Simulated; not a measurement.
# SeCsRb2F6, r2SCAN: a self-consistent calculation at fixed positions

Program: an electronic-structure code (development build), plane waves with its own PAW datasets. The cell is a known structure type with other elements put in, at an estimated volume, with no exact symmetry. It was generated, and needn't be a real material.

## Input

Lengths are in Å, energies in eV and positions fractional. Keys for the starting density, mixing and convergence are left out.

```yaml
crystal:
  lattice:
    - [0.12988521, 4.93608381, 4.79564422]
    - [4.75462244, 0.29665944, 4.62887]
    - [4.85213337, 4.86682051, 0.19914851]
  atoms:
    - { symbol: Se, position: [0.007278, 0.015828, 0.984435] }
    - { symbol: Cs, position: [0.529273, 0.486949, 0.469541] }
    - { symbol: Rb, position: [0.263207, 0.256934, 0.250305] }
    - { symbol: Rb, position: [0.693163, 0.763057, 0.771827] }
    - { symbol: F, position: [0.753783, 0.246958, 0.222285] }
    - { symbol: F, position: [0.254875, 0.708709, 0.258068] }
    - { symbol: F, position: [0.220792, 0.804121, 0.759964] }
    - { symbol: F, position: [0.820208, 0.190209, 0.769329] }
    - { symbol: F, position: [0.201889, 0.239484, 0.771073] }
    - { symbol: F, position: [0.753406, 0.789102, 0.222832] }
kpoints:
  mp_grid: { grid: [4, 4, 4], shift: [0.5, 0.5, 0.0] }
magnetization:
  spin_polarized: false
scf:
  occupations: { method: gaussian, width: 0.1806 }
  lower_state_search: "off"
hamiltonian:
  pseudopotentials: { kind: paw }
  xc: r2scan
basis:
  ecutwfc: 500
```

## Result

- Free energy: -22581.5500 eV per cell, -2258.1550 eV per atom (its zero depends on the PAW datasets)
- Energy extrapolated to zero smearing: -22581.5056 eV per cell
- Valence electrons: 85
- k-points at the start of the run: 32
- Spin: not polarised

Electrons near each atom are the smooth valence density's integral over a sphere (radii in Å: Se 1.40, Cs 1.40, Rb 1.40, F 0.96). The spheres may overlap, only waves up to 11 Å⁻¹ are summed, and the values aren't ionic charges.

| Atom | Electrons |
|---|---|
| Se 1 | 14.94 |
| Cs 2 | 6.87 |
| Rb 3 | 7.43 |
| Rb 4 | 7.44 |
| F 5 | 6.71 |
| F 6 | 6.71 |
| F 7 | 6.68 |
| F 8 | 6.70 |
| F 9 | 6.70 |
| F 10 | 6.69 |

Long-wave Fourier components of the smooth valence density, as its integral over the cell times exp(-iG·r), in electrons:

| h k l | d, Å | Re | Im |
|---|---|---|---|
| 1 1 1 | 5.665 | 16.4 | -1.17 |
| 1 0 0 | 5.467 | 10.6 | -0.10 |
| 0 0 1 | 5.352 | 12.3 | -0.06 |
| 0 1 0 | 5.210 | 12.6 | -1.99 |
| 1 0 1 | 4.738 | 20.0 | 7.60 |
| 0 1 1 | 4.734 | 19.3 | 6.46 |
| 1 1 0 | 4.602 | 19.7 | -3.86 |
| 2 1 1 | 3.438 | 14.5 | 0.70 |
| 1 1 2 | 3.432 | 13.9 | 2.54 |
| 1 2 1 | 3.307 | 13.3 | 4.21 |
| 1 0 -1 | 3.293 | 12.3 | -4.27 |
| 1 -1 0 | 3.272 | 14.1 | 7.25 |
| 0 1 -1 | 3.180 | 13.0 | -8.03 |
| 2 1 2 | 2.954 | 5.19 | 1.78 |

This state isn't known to be the ground state.
